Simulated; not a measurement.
# Hg2O2Y2, r2SCAN: a self-consistent calculation at fixed positions

Program: an electronic-structure code (development build), plane waves with its own PAW datasets. The cell is a known structure type with other elements put in, at an estimated volume. It was generated, and needn't be a real material.

## Input

Lengths are in Å, energies in eV and positions fractional. Keys for the starting density, mixing and convergence are left out.

```yaml
crystal:
  lattice:
    - [4.046903, 0.0, 0.0]
    - [0.0, 4.046903, 0.0]
    - [0.0, 0.0, 6.761253]
  atoms:
    - { symbol: Hg, position: [0.0, 0.5, 0.635] }
    - { symbol: Hg, position: [0.5, 0.0, 0.365] }
    - { symbol: O, position: [0.0, 0.0, 0.0] }
    - { symbol: O, position: [0.5, 0.5, 0.0] }
    - { symbol: "Y", position: [0.0, 0.5, 0.178] }
    - { symbol: "Y", position: [0.5, 0.0, 0.822] }
kpoints:
  mp_grid: { grid: [5, 5, 3], shift: [0.5, 0.5, 0.5] }
magnetization:
  spin_polarized: false
scf:
  occupations: { method: fermi_dirac }
  lower_state_search: "off"
hamiltonian:
  pseudopotentials: { kind: paw }
  xc: r2scan
basis:
  ecutwfc: 500
```

## Result

- Free energy: -36519.5576 eV per cell, -6086.5929 eV per atom (its zero depends on the PAW datasets)
- Energy extrapolated to zero smearing: -36519.5215 eV per cell
- Valence electrons: 74
- k-points at the start of the run: 12
- Spin: not polarised

Electrons near each atom are the smooth valence density's integral over a sphere (radii in Å: Hg 1.40, O 0.95, Y 1.40). The spheres may overlap, only waves up to 11 Å⁻¹ are summed, and the values aren't ionic charges.

| Atom | Electrons |
|---|---|
| Hg 1 | 18.68 |
| Hg 2 | 18.68 |
| O 3 | 5.70 |
| O 4 | 5.70 |
| Y 5 | 8.84 |
| Y 6 | 8.84 |

Long-wave Fourier components of the smooth valence density, as its integral over the cell times exp(-iG·r), in electrons:

| h k l | d, Å | Re | Im |
|---|---|---|---|
| 0 0 1 | 6.761 | -4.41 | 0.00 |
| 0 1 1 | 3.472 | 0.00 | -10.1 |
| 0 1 -1 | 3.472 | 0.00 | 10.1 |
| 1 0 1 | 3.472 | 0.00 | 10.1 |
| 1 0 -1 | 3.472 | 0.00 | -10.1 |
| 0 0 2 | 3.381 | -0.86 | 0.00 |
| 1 1 0 | 2.862 | -24.9 | 0.00 |
| 1 -1 0 | 2.862 | -24.9 | 0.00 |
| 1 1 1 | 2.635 | 19.0 | 0.00 |
| 1 1 -1 | 2.635 | 19.0 | 0.00 |
| 1 -1 1 | 2.635 | 19.0 | 0.00 |
| 1 -1 -1 | 2.635 | 19.0 | 0.00 |
| 0 1 2 | 2.595 | 0.00 | 28.6 |
| 0 1 -2 | 2.595 | 0.00 | -28.6 |

This state isn't known to be the ground state.
